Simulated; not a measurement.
# Re2Ga2Si2, a composed functional: a self-consistent calculation at fixed positions

Program: an electronic-structure code (development build), plane waves with its own PAW datasets. The cell matches entry 4345680 of the Crystallography Open Database, at 1.048 times its volume per atom.

## Input

Lengths are in Å, energies in eV and positions fractional. Keys for the starting density, mixing and convergence are left out.

```yaml
crystal:
  lattice:
    - [3.244411, 0.0, 0.0]
    - [0.0, 3.244411, 0.0]
    - [0.0, 0.0, 8.180605]
  atoms:
    - { symbol: Re, position: [0.75, 0.75, 0.73063] }
    - { symbol: Re, position: [0.25, 0.25, 0.26937] }
    - { symbol: Ga, position: [0.25, 0.25, 0.9146] }
    - { symbol: Ga, position: [0.75, 0.75, 0.0854] }
    - { symbol: Si, position: [0.75, 0.75, 0.4152] }
    - { symbol: Si, position: [0.25, 0.25, 0.5848] }
kpoints:
  mp_grid: { grid: [3, 3, 1], shift: [0, 0, 0] }
magnetization:
  spin_polarized: false
scf:
  occupations: { method: fermi_dirac, width: 0.011 }
hamiltonian:
  pseudopotentials: { kind: paw }
  xc: { exchange: pbe, correlation: pbe, exx: { coeff: 0.319 } }
basis:
  ecutwfc: 420
```

## Result

The hybrid ran on the mesh above. Its free energy and density were then corrected to a 6×6×3 mesh, by adding the change that a PBE run showed between the two meshes.

- Free energy: -30575.6327 eV per cell, -5095.9388 eV per atom (its zero depends on the PAW datasets)
- Valence electrons: 64
- k-points at the start of the run: 3
- Spin: not polarised

Electrons near each atom are the smooth valence density's integral over a sphere (radii in Å: Re 1.40, Ga 1.40, Si 1.40). The spheres may overlap, only waves up to 11 Å⁻¹ are summed, and the values aren't ionic charges.

| Atom | Electrons |
|---|---|
| Re 1 | 13.81 |
| Re 2 | 13.81 |
| Ga 3 | 12.31 |
| Ga 4 | 12.31 |
| Si 5 | 3.79 |
| Si 6 | 3.79 |

Long-wave Fourier components of the smooth valence density, as its integral over the cell times exp(-iG·r), in electrons:

| h k l | d, Å | Re | Im |
|---|---|---|---|
| 0 0 1 | 8.181 | 11.9 | 0.00 |
| 0 0 2 | 4.090 | -8.81 | 0.00 |
| 0 1 1 | 3.016 | -6.07 | 0.00 |
| 0 1 -1 | 3.016 | 6.07 | 0.00 |
| 1 0 1 | 3.016 | -6.07 | 0.00 |
| 1 0 -1 | 3.016 | 6.07 | 0.00 |
| 0 0 3 | 2.727 | 4.72 | 0.00 |
| 0 1 2 | 2.542 | 16.8 | 0.00 |
| 0 1 -2 | 2.542 | -16.8 | 0.00 |
| 1 0 2 | 2.542 | 16.8 | 0.00 |
| 1 0 -2 | 2.542 | -16.8 | 0.00 |
| 1 1 0 | 2.294 | -27.4 | 0.00 |
| 1 -1 0 | 2.294 | 27.4 | 0.00 |
| 1 1 1 | 2.209 | -11.2 | 0.00 |

This state isn't known to be the ground state.
